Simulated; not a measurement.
# NCH5, a composed functional: a self-consistent calculation at fixed positions

Program: an electronic-structure code (development build), plane waves with its own PAW datasets. The system is an isolated atom, molecule or cluster in a periodic box.

## Input

Lengths are in Å, energies in eV and positions fractional. Keys for the starting density, mixing and convergence are left out.

```yaml
crystal:
  lattice:
    - [11.187808, 0.0, 0.0]
    - [0.0, 11.494988, 0.0]
    - [0.0, 0.0, 11.91929]
  atoms:
    - { symbol: "N", position: [0.580115497, 0.508938958, 0.459665307] }
    - { symbol: C, position: [0.500009181, 0.492431614, 0.550275028] }
    - { symbol: H, position: [0.590291185, 0.601239803, 0.454215333] }
    - { symbol: H, position: [0.534159628, 0.501530686, 0.384565147] }
    - { symbol: H, position: [0.532109214, 0.565995388, 0.615434853] }
    - { symbol: H, position: [0.522065187, 0.398760197, 0.577900363] }
    - { symbol: H, position: [0.409708815, 0.495634725, 0.53064369] }
kpoints:
  mp_grid: { grid: [1, 1, 1], shift: [0, 0, 0] }
magnetization:
  spin_polarized: false
scf:
  occupations: { method: fermi_dirac }
hamiltonian:
  pseudopotentials: { kind: paw }
  xc:
    exchange: pbe
    correlation: pbe
    exx: { coeff: 0.414, omega: 0.113 }
basis:
  ecutwfc: 420
```

## Result

- Free energy: -715.0315 eV per cell, -102.1474 eV per atom (its zero depends on the PAW datasets)
- Valence electrons: 14
- k-points at the start of the run: 1
- Spin: not polarised

Electrons near each atom are the smooth valence density's integral over a sphere (radii in Å: N 1.02, C 1.06, H 0.66). The spheres may overlap, only waves up to 11 Å⁻¹ are summed, and the values aren't ionic charges.

| Atom | Electrons |
|---|---|
| N 1 | 5.49 |
| C 2 | 4.69 |
| H 3 | 0.90 |
| H 4 | 0.95 |
| H 5 | 0.77 |
| H 6 | 0.82 |
| H 7 | 0.96 |

Long-wave Fourier components of the smooth valence density, as its integral over the cell times exp(-iG·r), in electrons:

| h k l | d, Å | Re | Im |
|---|---|---|---|
| 0 0 1 | 11.919 | -12.6 | 0.38 |
| 0 1 0 | 11.495 | -13.1 | 0.36 |
| 1 0 0 | 11.188 | -12.5 | 2.99 |
| 0 1 1 | 8.274 | 12.1 | -0.59 |
| 0 1 -1 | 8.274 | 11.6 | -0.04 |
| 1 0 1 | 8.157 | 12.0 | -3.25 |
| 1 0 -1 | 8.157 | 10.4 | -2.17 |
| 1 1 0 | 8.017 | 11.4 | -3.04 |
| 1 -1 0 | 8.017 | 12.1 | -2.52 |
| 1 1 1 | 6.652 | -11.2 | 3.25 |
| 1 1 -1 | 6.652 | -9.18 | 2.24 |
| 1 -1 1 | 6.652 | -11.4 | 2.65 |
| 1 -1 -1 | 6.652 | -10.4 | 1.96 |
| 0 0 2 | 5.960 | 9.11 | -0.46 |

This state isn't known to be the ground state.
